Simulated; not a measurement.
# BaAlGeH, r2SCAN: a self-consistent calculation at fixed positions

Program: an electronic-structure code (development build), plane waves with its own PAW datasets. The cell is a known structure type with other elements put in, at an estimated volume, with no exact symmetry. It was generated, and needn't be a real material.

## Input

Lengths are in Å, energies in eV and positions fractional. Keys for the starting density, mixing and convergence are left out.

```yaml
crystal:
  lattice:
    - [2.11970814, 3.90535509, -0.03195813]
    - [-2.19651658, 3.94970099, 0.12257696]
    - [-0.18552265, 0.06280977, 5.42058729]
  atoms:
    - { symbol: Ba, position: [0.999223, 0.053896, 0.998943] }
    - { symbol: Al, position: [0.65277, 0.690396, 0.526126] }
    - { symbol: Ge, position: [0.345661, 0.325954, 0.449294] }
    - { symbol: H, position: [0.703188, 0.653922, 0.87591] }
kpoints:
  mp_grid: { grid: [5, 5, 4], shift: [0.5, 0.0, 0.0] }
magnetization:
  spin_polarized: false
scf:
  occupations: { method: fermi_dirac }
  lower_state_search: "off"
hamiltonian:
  pseudopotentials: { kind: paw }
  xc: r2scan
basis:
  ecutwfc: 500
```

## Result

- Free energy: -10825.9022 eV per cell, -2706.4755 eV per atom (its zero depends on the PAW datasets)
- Energy extrapolated to zero smearing: -10825.9016 eV per cell
- Valence electrons: 28
- k-points at the start of the run: 51
- Spin: not polarised

Electrons near each atom are the smooth valence density's integral over a sphere (radii in Å: Ba 1.40, Al 1.40, Ge 1.40, H 0.66). The spheres may overlap, only waves up to 11 Å⁻¹ are summed, and the values aren't ionic charges.

| Atom | Electrons |
|---|---|
| Ba 1 | 7.38 |
| Al 2 | 2.03 |
| Ge 3 | 13.01 |
| H 4 | 0.68 |

Long-wave Fourier components of the smooth valence density, as its integral over the cell times exp(-iG·r), in electrons:

| h k l | d, Å | Re | Im |
|---|---|---|---|
| 0 0 1 | 5.410 | -6.03 | -2.88 |
| 1 1 0 | 3.926 | -1.68 | 6.63 |
| 0 1 0 | 3.807 | -1.37 | -9.79 |
| 1 0 0 | 3.747 | -2.22 | -7.39 |
| 0 1 1 | 3.225 | 4.58 | 8.32 |
| 1 1 1 | 3.211 | 11.5 | -8.54 |
| 1 0 -1 | 3.155 | 12.5 | 6.35 |
| 1 1 -1 | 3.145 | 4.65 | -10.7 |
| 0 1 -1 | 3.013 | 10.5 | 6.01 |
| 1 0 1 | 3.011 | 5.64 | 9.30 |
| 0 0 2 | 2.705 | 10.2 | 6.06 |
| 0 1 2 | 2.284 | 2.44 | -8.77 |
| 1 2 0 | 2.256 | 9.72 | -0.92 |
| 1 1 2 | 2.251 | -5.10 | 2.46 |

This state isn't known to be the ground state.
